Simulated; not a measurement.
# SnTl2Ta2S6, a composed functional: a self-consistent calculation at fixed positions

Program: an electronic-structure code (development build), plane waves with its own PAW datasets. The cell is a known structure type with other elements put in, then strained and with its atoms displaced. It was generated, and needn't be a real material.

## Input

Lengths are in Å, energies in eV and positions fractional. Keys for the starting density, mixing and convergence are left out.

```yaml
crystal:
  lattice:
    - [6.854103, 0.058969, -0.045131]
    - [-3.375982, 5.858434, -0.02002]
    - [-0.048401, -0.052736, 7.401836]
  atoms:
    - { symbol: Sn, position: [8.4e-05, 0.997493, 0.000797] }
    - { symbol: Tl, position: [0.331999, 0.670432, 0.384998] }
    - { symbol: Tl, position: [0.668183, 0.346631, 0.612525] }
    - { symbol: Ta, position: [0.321363, 0.665777, 0.924256] }
    - { symbol: Ta, position: [0.661858, 0.331822, 0.064588] }
    - { symbol: S, position: [0.201987, 0.318796, 0.780005] }
    - { symbol: S, position: [0.652103, 0.868712, 0.760126] }
    - { symbol: S, position: [0.131142, 0.797528, 0.780277] }
    - { symbol: S, position: [0.781453, 0.637935, 0.233844] }
    - { symbol: S, position: [0.325154, 0.128883, 0.228106] }
    - { symbol: S, position: [0.868283, 0.203054, 0.245513] }
kpoints:
  mp_grid: { grid: [3, 3, 3], shift: [0.0, 0.0, 0.0] }
magnetization:
  spin_polarized: false
scf:
  occupations: { method: tetrahedron }
  lower_state_search: "off"
hamiltonian:
  pseudopotentials: { kind: paw }
  xc: { exchange: { rpbe: 0.35, slater: 0.65 }, correlation: lyp }
basis:
  ecutwfc: 420
```

## Result

- Free energy: -52899.0841 eV per cell, -4809.0076 eV per atom (its zero depends on the PAW datasets)
- Valence electrons: 102
- k-points at the start of the run: 14
- Spin: not polarised

Electrons near each atom are the smooth valence density's integral over a sphere (radii in Å: Sn 1.40, Tl 1.40, Ta 1.40, S 1.32). The spheres may overlap, only waves up to 11 Å⁻¹ are summed, and the values aren't ionic charges.

| Atom | Electrons |
|---|---|
| Sn 1 | 12.30 |
| Tl 2 | 11.12 |
| Tl 3 | 11.13 |
| Ta 4 | 11.35 |
| Ta 5 | 11.27 |
| S 6 | 5.35 |
| S 7 | 5.27 |
| S 8 | 5.48 |
| S 9 | 5.40 |
| S 10 | 5.30 |
| S 11 | 5.24 |

Long-wave Fourier components of the smooth valence density, as its integral over the cell times exp(-iG·r), in electrons:

| h k l | d, Å | Re | Im |
|---|---|---|---|
| 0 0 1 | 7.401 | 19.3 | 0.37 |
| 1 0 0 | 5.967 | -4.92 | -0.76 |
| 0 1 0 | 5.887 | -5.64 | 0.03 |
| 1 -1 0 | 5.879 | -5.14 | -1.59 |
| 1 0 -1 | 4.688 | 7.04 | -1.36 |
| 0 1 -1 | 4.639 | 13.8 | -0.40 |
| 1 -1 -1 | 4.612 | 12.4 | -1.07 |
| 1 0 1 | 4.604 | 13.5 | -1.49 |
| 1 -1 1 | 4.594 | 6.68 | -1.05 |
| 0 1 1 | 4.576 | 6.57 | -0.37 |
| 0 0 2 | 3.700 | 1.25 | 1.79 |
| 1 1 0 | 3.431 | 33.2 | -1.45 |
| 2 -1 0 | 3.426 | 32.8 | 1.14 |
| 1 -2 0 | 3.381 | 32.5 | 3.62 |

This state isn't known to be the ground state.
